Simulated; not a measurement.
# TlCs2Li6Bi, PBE: a self-consistent calculation at fixed positions

Program: an electronic-structure code (development build), plane waves with its own PAW datasets. The cell is a known structure type with other elements put in, at an estimated volume. It was generated, and needn't be a real material.

## Input

Lengths are in Å, energies in eV and positions fractional. Keys for the starting density, mixing and convergence are left out.

```yaml
crystal:
  lattice:
    - [0.0, 4.916328, 4.916328]
    - [4.916328, 0.0, 4.916328]
    - [4.916328, 4.916328, 0.0]
  atoms:
    - { symbol: Tl, position: [0.5, 0.5, 0.5] }
    - { symbol: Cs, position: [0.25, 0.25, 0.25] }
    - { symbol: Cs, position: [0.75, 0.75, 0.75] }
    - { symbol: Li, position: [0.77, 0.23, 0.23] }
    - { symbol: Li, position: [0.23, 0.77, 0.23] }
    - { symbol: Li, position: [0.23, 0.77, 0.77] }
    - { symbol: Li, position: [0.77, 0.23, 0.77] }
    - { symbol: Li, position: [0.23, 0.23, 0.77] }
    - { symbol: Li, position: [0.77, 0.77, 0.23] }
    - { symbol: Bi, position: [0.0, 0.0, 0.0] }
kpoints:
  mp_grid: { grid: [3, 3, 3], shift: [0.0, 0.0, 0.0] }
magnetization:
  spin_polarized: false
scf:
  occupations: { method: fermi_dirac }
  lower_state_search: "off"
hamiltonian:
  pseudopotentials: { kind: paw }
  xc: pbe
basis:
  ecutwfc: 420
```

## Result

- Free energy: -36408.3800 eV per cell, -3640.8380 eV per atom (its zero depends on the PAW datasets)
- Energy extrapolated to zero smearing: -36408.3293 eV per cell
- Valence electrons: 64
- k-points at the start of the run: 4
- Spin: not polarised

Electrons near each atom are the smooth valence density's integral over a sphere (radii in Å: Tl 1.40, Cs 1.40, Li 1.40, Bi 1.40). The spheres may overlap, only waves up to 11 Å⁻¹ are summed, and the values aren't ionic charges.

| Atom | Electrons |
|---|---|
| Tl 1 | 11.46 |
| Cs 2 | 6.70 |
| Cs 3 | 6.70 |
| Li 4 | 3.03 |
| Li 5 | 3.03 |
| Li 6 | 3.03 |
| Li 7 | 3.03 |
| Li 8 | 3.03 |
| Li 9 | 3.03 |
| Bi 10 | 13.46 |

Long-wave Fourier components of the smooth valence density, as its integral over the cell times exp(-iG·r), in electrons:

| h k l | d, Å | Re | Im |
|---|---|---|---|
| 0 0 1 | 5.677 | 3.34 | 0.00 |
| 0 1 0 | 5.677 | 3.34 | 0.00 |
| 1 0 0 | 5.677 | 3.34 | 0.00 |
| 1 1 1 | 5.677 | 3.34 | 0.00 |
| 0 1 1 | 4.916 | 15.5 | 0.00 |
| 1 0 1 | 4.916 | 15.5 | 0.00 |
| 1 1 0 | 4.916 | 15.5 | 0.00 |
| 0 1 -1 | 3.476 | 21.3 | 0.00 |
| 1 0 -1 | 3.476 | 21.3 | 0.00 |
| 1 1 2 | 3.476 | 21.3 | 0.00 |
| 1 2 1 | 3.476 | 21.3 | 0.00 |
| 1 -1 0 | 3.476 | 21.3 | 0.00 |
| 2 1 1 | 3.476 | 21.3 | 0.00 |
| 0 1 2 | 2.965 | 0.76 | 0.00 |

This state isn't known to be the ground state.
